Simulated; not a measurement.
# As2Zr2Be2, a composed functional: a self-consistent calculation at fixed positions

Program: an electronic-structure code (development build), plane waves with its own PAW datasets. The cell is a known structure type with other elements put in, at an estimated volume, with no exact symmetry. It was generated, and needn't be a real material.

## Input

Lengths are in Å, energies in eV and positions fractional. Keys for the starting density, mixing and convergence are left out.

```yaml
crystal:
  lattice:
    - [3.8819914, -0.01168293, -0.01682266]
    - [-0.01168293, 3.89466032, -0.02469576]
    - [-0.02790623, -0.04096578, 6.4769218]
  atoms:
    - { symbol: As, position: [0.995453, 0.499056, 0.775372] }
    - { symbol: As, position: [0.480981, 0.002754, 0.213106] }
    - { symbol: Zr, position: [0.978506, 0.506581, 0.358102] }
    - { symbol: Zr, position: [0.50024, 0.002872, 0.64061] }
    - { symbol: Be, position: [0.996956, 0.994474, 0.008525] }
    - { symbol: Be, position: [0.491262, 0.495433, 0.00281] }
kpoints:
  mp_grid: { grid: [3, 3, 2], shift: [0, 0, 0] }
magnetization:
  spin_polarized: false
scf:
  occupations: { method: gaussian, width: 0.0529 }
hamiltonian:
  pseudopotentials: { kind: paw }
  xc:
    exchange: pbe
    correlation: pbe
    exx: { coeff: 0.438, omega: 0.315 }
basis:
  ecutwfc: 420
```

## Result

The hybrid ran on the mesh above. Its free energy and density were then corrected to a 5×5×3 mesh, by adding the change that a PBE run showed between the two meshes.

- Free energy: -18280.4524 eV per cell, -3046.7421 eV per atom (its zero depends on the PAW datasets)
- Valence electrons: 58
- k-points at the start of the run: 10
- Spin: not polarised

Electrons near each atom are the smooth valence density's integral over a sphere (radii in Å: As 1.40, Zr 1.40, Be 1.31). The spheres may overlap, only waves up to 11 Å⁻¹ are summed, and the values aren't ionic charges.

| Atom | Electrons |
|---|---|
| As 1 | 14.35 |
| As 2 | 14.39 |
| Zr 3 | 9.99 |
| Zr 4 | 9.96 |
| Be 5 | 1.91 |
| Be 6 | 1.90 |

Long-wave Fourier components of the smooth valence density, as its integral over the cell times exp(-iG·r), in electrons:

| h k l | d, Å | Re | Im |
|---|---|---|---|
| 0 0 1 | 6.476 | -4.46 | 0.02 |
| 0 1 0 | 3.894 | -0.01 | -0.08 |
| 1 0 0 | 3.882 | 0.03 | -0.02 |
| 0 1 -1 | 3.356 | 0.53 | 10.7 |
| 1 0 -1 | 3.342 | 0.20 | -11.6 |
| 0 1 1 | 3.319 | 0.91 | -11.0 |
| 1 0 1 | 3.317 | -1.53 | 9.90 |
| 0 0 2 | 3.238 | -20.6 | -1.55 |
| 1 -1 0 | 2.758 | -28.5 | -2.54 |
| 1 1 0 | 2.741 | -28.5 | -1.62 |
| 1 -1 1 | 2.540 | 1.39 | -0.02 |
| 1 1 -1 | 2.538 | 4.02 | 0.17 |
| 1 -1 -1 | 2.535 | 4.51 | 0.49 |
| 1 1 1 | 2.511 | 1.90 | -0.18 |

This state isn't known to be the ground state.
